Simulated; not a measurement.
# K2Ga2F8, LDA with spin-orbit coupling: a self-consistent calculation at fixed positions

Program: an electronic-structure code (development build), plane waves with its own PAW datasets. The cell is a known structure type with other elements put in, at an estimated volume. It was generated, and needn't be a real material.

## Input

Lengths are in Å, energies in eV and positions fractional. Keys for the starting density, mixing and convergence are left out.

```yaml
crystal:
  lattice:
    - [5.05704, 0.0, 0.0]
    - [0.0, 5.05704, 0.0]
    - [0.0, 0.0, 6.174197]
  atoms:
    - { symbol: K, position: [0.0, 0.5, 0.5] }
    - { symbol: K, position: [0.5, 0.0, 0.5] }
    - { symbol: Ga, position: [0.0, 0.0, 0.0] }
    - { symbol: Ga, position: [0.5, 0.5, 0.0] }
    - { symbol: F, position: [0.0, 0.0, 0.2859] }
    - { symbol: F, position: [0.5, 0.5, 0.7141] }
    - { symbol: F, position: [0.0, 0.0, 0.7141] }
    - { symbol: F, position: [0.5, 0.5, 0.2859] }
    - { symbol: F, position: [0.294, 0.794, 0.0] }
    - { symbol: F, position: [0.206, 0.294, 0.0] }
    - { symbol: F, position: [0.706, 0.206, 0.0] }
    - { symbol: F, position: [0.794, 0.706, 0.0] }
kpoints:
  mp_grid: { grid: [4, 4, 3], shift: [0.5, 0.5, 0.5] }
magnetization:
  noncollinear: true
  spin_orbit: true
scf:
  occupations: { method: fermi_dirac }
hamiltonian:
  pseudopotentials: { kind: paw_fr }
  xc: lda
basis:
  ecutwfc: 420
```

## Result

- Free energy: -16766.8795 eV per cell, -1397.2400 eV per atom (its zero depends on the PAW datasets)
- Energy extrapolated to zero smearing: -16766.8795 eV per cell
- Valence electrons: 100
- k-points at the start of the run: 6
- Spin: spinor wavefunctions, with every site's spin moment under 0.01 μB

Electrons near each atom are the smooth valence density's integral over a sphere (radii in Å: K 1.40, Ga 1.40, F 0.96). The spheres may overlap, only waves up to 11 Å⁻¹ are summed, and the values aren't ionic charges.

| Atom | Electrons |
|---|---|
| K 1 | 7.75 |
| K 2 | 7.75 |
| Ga 3 | 14.67 |
| Ga 4 | 14.67 |
| F 5 | 6.75 |
| F 6 | 6.75 |
| F 7 | 6.75 |
| F 8 | 6.75 |
| F 9 | 6.82 |
| F 10 | 6.82 |
| F 11 | 6.82 |
| F 12 | 6.82 |

Long-wave Fourier components of the smooth valence density, as the integral over the cell of the density times exp(-iG·r), in electrons:

| h k l | d, Å | Re | Im |
|---|---|---|---|
| 0 0 1 | 6.174 | 28.6 | 0.00 |
| 1 1 0 | 3.576 | 29.9 | 0.00 |
| 1 -1 0 | 3.576 | 29.9 | 0.00 |
| 1 1 1 | 3.094 | 21.8 | 0.00 |
| 1 1 -1 | 3.094 | 21.8 | 0.00 |
| 1 -1 1 | 3.094 | 21.8 | 0.00 |
| 1 -1 -1 | 3.094 | 21.8 | 0.00 |
| 0 0 2 | 3.087 | 30.5 | 0.00 |
| 0 2 0 | 2.529 | 27.7 | 0.00 |
| 2 0 0 | 2.529 | 27.7 | 0.00 |
| 0 2 1 | 2.340 | -11.9 | 0.00 |
| 0 2 -1 | 2.340 | -11.9 | 0.00 |
| 2 0 1 | 2.340 | -11.9 | 0.00 |
| 2 0 -1 | 2.340 | -11.9 | 0.00 |

This state isn't known to be the ground state.
